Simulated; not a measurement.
# Ni2F4, a composed functional: a self-consistent calculation at fixed positions

Program: an electronic-structure code (development build), plane waves with its own PAW datasets. The cell is strained, with displaced atoms. It was generated, and needn't be a real material.

## Input

Lengths are in Å, energies in eV and positions fractional. Keys for the starting density, mixing and convergence are left out.

```yaml
crystal:
  lattice:
    - [4.67434, -0.020384, 0.099829]
    - [-0.020384, 4.855231, 0.008597]
    - [0.066205, 0.005701, 3.108877]
  atoms:
    - { symbol: Ni, position: [0.968795, 0.044238, 0.046706], spin: 2.0 }
    - { symbol: Ni, position: [0.458825, 0.523386, 0.504591], spin: 2.0 }
    - { symbol: F, position: [0.333128, 0.283508, 0.938899] }
    - { symbol: F, position: [0.206299, 0.804402, 0.491414] }
    - { symbol: F, position: [0.687602, 0.711914, 0.966427] }
    - { symbol: F, position: [0.775339, 0.201716, 0.573543] }
kpoints:
  mp_grid: { grid: [2, 2, 4], shift: [0, 0, 0] }
magnetization:
  spin_polarized: true
scf:
  occupations: { method: gaussian, width: 0.0944 }
  lower_state_search: full
hamiltonian:
  pseudopotentials: { kind: paw }
  xc: { exchange: pbe, correlation: pbe, exx: { coeff: 0.313 } }
basis:
  ecutwfc: 420
```

## Result

The hybrid ran on the mesh above. Its free energy and density were then corrected to a 4×4×6 mesh, by adding the change that a PBE run showed between the two meshes.

- Free energy: -14911.0590 eV per cell, -2485.1765 eV per atom (its zero depends on the PAW datasets)
- Valence electrons: 64
- k-points at the start of the run: 12
- Spin: collinear
- Total spin moment of the cell: about 0.0 μB

Electrons near each atom are the smooth valence density's integral over a sphere (radii in Å: Ni 1.38, F 0.96). The spheres may overlap, only waves up to 11 Å⁻¹ are summed, and the values aren't ionic charges. The spin moments are the program's own, from other spheres that don't overlap.

| Atom | Electrons | Spin moment, μB |
|---|---|---|
| Ni 1 | 17.24 | -1.76 |
| Ni 2 | 17.71 | 1.71 |
| F 3 | 6.80 | 0.03 |
| F 4 | 6.80 | 0.00 |
| F 5 | 6.77 | 0.03 |
| F 6 | 6.79 | -0.04 |

Long-wave Fourier components of the smooth valence density, as its integral over the cell times exp(-iG·r), in electrons:

| h k l | d, Å | Re | Im |
|---|---|---|---|
| 0 1 0 | 4.855 | 0.77 | -2.06 |
| 1 0 0 | 4.671 | -2.71 | -0.42 |
| 1 -1 0 | 3.381 | 26.7 | 10.3 |
| 1 1 0 | 3.352 | 30.3 | 1.30 |
| 0 0 1 | 3.107 | -0.52 | 1.98 |
| 1 0 1 | 2.639 | 16.5 | 1.49 |
| 0 1 1 | 2.622 | 20.9 | -9.29 |
| 0 1 -1 | 2.612 | 16.5 | -1.43 |
| 1 0 -1 | 2.537 | 18.3 | 11.2 |
| 0 2 0 | 2.428 | 5.40 | -9.82 |
| 2 0 0 | 2.336 | 7.03 | 10.1 |
| 1 -1 1 | 2.320 | 16.0 | -1.05 |
| 1 1 1 | 2.317 | -17.2 | -5.66 |
| 1 -1 -1 | 2.256 | 14.2 | 2.38 |

This state isn't known to be the ground state.
